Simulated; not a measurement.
# LaBAl2Ru2, a composed functional: a self-consistent calculation at fixed positions

Program: an electronic-structure code (development build), plane waves with its own PAW datasets. The cell is disordered. It was generated, and needn't be a real material.

## Input

Lengths are in Å, energies in eV and positions fractional. Keys for the starting density, mixing and convergence are left out.

```yaml
crystal:
  lattice:
    - [5.330465, 0.240746, 0.022323]
    - [0.313365, 5.882132, -2.721392]
    - [0.455017, 0.528181, 3.439518]
  atoms:
    - { symbol: La, position: [0.394512, 0.092717, 0.756719] }
    - { symbol: B, position: [0.80458, 0.995368, 0.146169] }
    - { symbol: Al, position: [0.22519, 0.649525, 0.888033] }
    - { symbol: Al, position: [0.539603, 0.485085, 0.286997] }
    - { symbol: Ru, position: [0.938851, 0.318561, 0.493626] }
    - { symbol: Ru, position: [0.869166, 0.742679, 0.508096] }
kpoints:
  mp_grid: { grid: [4, 3, 5], shift: [0.0, 0.0, 0.0] }
magnetization:
  spin_polarized: false
scf:
  occupations: { method: fermi_dirac, width: 0.0216 }
  lower_state_search: "off"
hamiltonian:
  pseudopotentials: { kind: paw }
  xc: { exchange: r2scan, correlation: pbesol }
basis:
  ecutwfc: 500
```

## Result

- Free energy: -19311.2919 eV per cell, -3218.5487 eV per atom (its zero depends on the PAW datasets)
- Energy extrapolated to zero smearing: -19311.2889 eV per cell
- Valence electrons: 52
- k-points at the start of the run: 31
- Spin: not polarised

Electrons near each atom are the smooth valence density's integral over a sphere (radii in Å: La 1.40, B 1.15, Al 1.40, Ru 1.40). The spheres may overlap, only waves up to 11 Å⁻¹ are summed, and the values aren't ionic charges.

| Atom | Electrons |
|---|---|
| La 1 | 8.29 |
| B 2 | 2.50 |
| Al 3 | 2.19 |
| Al 4 | 2.19 |
| Ru 5 | 14.94 |
| Ru 6 | 15.11 |

Long-wave Fourier components of the smooth valence density, as its integral over the cell times exp(-iG·r), in electrons:

| h k l | d, Å | Re | Im |
|---|---|---|---|
| 0 1 0 | 6.197 | -0.35 | -1.80 |
| 1 0 0 | 5.237 | 15.0 | 11.2 |
| 1 1 0 | 4.287 | -13.5 | -2.09 |
| 1 -1 0 | 3.764 | -1.30 | -3.64 |
| 0 1 -1 | 3.360 | 4.69 | -3.93 |
| 0 0 1 | 3.331 | -19.7 | 3.32 |
| 0 2 0 | 3.098 | -13.0 | 2.42 |
| 1 0 1 | 3.057 | -11.6 | -13.8 |
| 1 -1 1 | 2.967 | 5.12 | -0.61 |
| 1 2 0 | 2.834 | -17.3 | -0.06 |
| 1 1 -1 | 2.706 | 6.85 | 7.81 |
| 0 2 -1 | 2.681 | 11.3 | -6.05 |
| 0 1 1 | 2.638 | 5.38 | 1.29 |
| 2 0 0 | 2.619 | 5.29 | 17.5 |

This state isn't known to be the ground state.
